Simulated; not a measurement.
# Am2Sb2, PBE: a self-consistent calculation at fixed positions

Program: an electronic-structure code (development build), plane waves with its own PAW datasets. The cell is a known structure type with other elements put in, at an estimated volume. It was generated, and needn't be a real material.

## Input

Lengths are in Å, energies in eV and positions fractional. Keys for the starting density, mixing and convergence are left out.

```yaml
crystal:
  lattice:
    - [6.42757089, 3.21378544, 3.21378544]
    - [3.21378544, 6.42757089, 3.21378544]
    - [3.21378544, 3.21378544, 6.42757089]
  atoms:
    - { symbol: Am, position: [0.0, 0.0, 0.0], spin: 6.0 }
    - { symbol: Am, position: [0.5, 0.5, 0.5], spin: -6.0 }
    - { symbol: Sb, position: [0.25, 0.25, 0.25] }
    - { symbol: Sb, position: [0.75, 0.75, 0.75] }
kpoints:
  mp_grid: { grid: [5, 5, 5], shift: [0.5, 0.5, 0.5] }
magnetization:
  spin_polarized: true
scf:
  occupations: { method: fermi_dirac, width: 0.0406 }
hamiltonian:
  pseudopotentials: { kind: paw }
  xc: pbe
basis:
  ecutwfc: 420
```

## Result

- Free energy: -44202.3583 eV per cell, -11050.5896 eV per atom (its zero depends on the PAW datasets)
- Energy extrapolated to zero smearing: -44202.3464 eV per cell
- Valence electrons: 64
- k-points at the start of the run: 19
- Spin: collinear
- Total spin moment of the cell: about 0.0 μB

Electrons near each atom are the smooth valence density's integral over a sphere (radii in Å: Am 1.40, Sb 1.40). The spheres may overlap, only waves up to 11 Å⁻¹ are summed, and the values aren't ionic charges. The spin moments are the program's own, from other spheres that don't overlap.

| Atom | Electrons | Spin moment, μB |
|---|---|---|
| Am 1 | 14.33 | 6.34 |
| Am 2 | 14.33 | -6.34 |
| Sb 3 | 13.21 | 0.00 |
| Sb 4 | 13.21 | 0.00 |

Long-wave Fourier components of the smooth valence density, as the integral over the cell of the density times exp(-iG·r), in electrons:

| h k l | d, Å | Re | Im |
|---|---|---|---|
| 1 1 0 | 3.711 | 0.26 | 0.00 |
| 0 1 1 | 3.711 | 0.26 | 0.00 |
| 1 0 1 | 3.711 | 0.26 | 0.00 |
| 2 2 2 | 3.711 | 0.26 | 0.00 |
| 1 1 2 | 3.214 | 37.4 | 0.00 |
| 2 1 1 | 3.214 | 37.4 | 0.00 |
| 1 2 1 | 3.214 | 37.4 | 0.00 |
| 0 1 -1 | 2.272 | 25.5 | 0.00 |
| 1 0 -1 | 2.272 | 25.5 | 0.00 |
| 1 -1 0 | 2.272 | 25.5 | 0.00 |
| 3 2 3 | 2.272 | 25.4 | 0.00 |
| 2 3 3 | 2.272 | 25.4 | 0.00 |
| 3 3 2 | 2.272 | 25.4 | 0.00 |
| 0 0 2 | 1.938 | -2.26 | 0.00 |

This state isn't known to be the ground state. An open f shell has many self-consistent states, and a run often ends in a higher one.
